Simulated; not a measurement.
# CsHgF3, r2SCAN: a self-consistent calculation at fixed positions

Program: an electronic-structure code (development build), plane waves with its own PAW datasets. The cell is strained, with displaced atoms. It was generated, and needn't be a real material.

## Input

Lengths are in Å, energies in eV and positions fractional. Keys for the starting density, mixing and convergence are left out.

```yaml
crystal:
  lattice:
    - [4.533768, 0.023965, -0.027092]
    - [0.023965, 4.562741, -0.011457]
    - [-0.027092, -0.011457, 4.603964]
  atoms:
    - { symbol: Cs, position: [0.992324, 0.005043, 0.998064] }
    - { symbol: Hg, position: [0.503847, 0.501401, 0.499251] }
    - { symbol: F, position: [0.006794, 0.495584, 0.505966] }
    - { symbol: F, position: [0.502178, 0.00127, 0.502884] }
    - { symbol: F, position: [0.499867, 0.503258, 0.987888] }
kpoints:
  mp_grid: { grid: [4, 4, 4], shift: [0.5, 0.0, 0.5] }
magnetization:
  spin_polarized: false
scf:
  occupations: { method: fermi_dirac }
  lower_state_search: "off"
hamiltonian:
  pseudopotentials: { kind: paw }
  xc: r2scan
basis:
  ecutwfc: 500
```

## Result

- Free energy: -21945.3043 eV per cell, -4389.0609 eV per atom (its zero depends on the PAW datasets)
- Energy extrapolated to zero smearing: -21945.3042 eV per cell
- Valence electrons: 50
- k-points at the start of the run: 32
- Spin: not polarised

Electrons near each atom are the smooth valence density's integral over a sphere (radii in Å: Cs 1.40, Hg 1.40, F 0.96). The spheres may overlap, only waves up to 11 Å⁻¹ are summed, and the values aren't ionic charges.

| Atom | Electrons |
|---|---|
| Cs 1 | 6.68 |
| Hg 2 | 18.39 |
| F 3 | 6.70 |
| F 4 | 6.69 |
| F 5 | 6.69 |

Long-wave Fourier components of the smooth valence density, as the integral over the cell of the density times exp(-iG·r), in electrons:

| h k l | d, Å | Re | Im |
|---|---|---|---|
| 0 0 1 | 4.604 | -17.0 | 0.84 |
| 0 1 0 | 4.562 | -16.9 | -0.13 |
| 1 0 0 | 4.533 | -16.9 | 0.45 |
| 1 0 -1 | 3.249 | 11.0 | 0.22 |
| 0 1 -1 | 3.249 | 11.0 | 0.54 |
| 1 1 0 | 3.233 | 10.9 | -0.28 |
| 0 1 1 | 3.233 | 10.9 | -0.34 |
| 1 0 1 | 3.211 | 10.8 | -0.21 |
| 1 -1 0 | 3.199 | 10.8 | 0.62 |
| 1 1 -1 | 2.661 | 6.38 | 0.05 |
| 1 -1 -1 | 2.633 | 6.32 | 0.00 |
| 1 1 1 | 2.631 | 6.31 | 0.19 |
| 1 -1 1 | 2.621 | 6.24 | 0.14 |
| 0 0 2 | 2.302 | 24.7 | 0.32 |

This state isn't known to be the ground state.
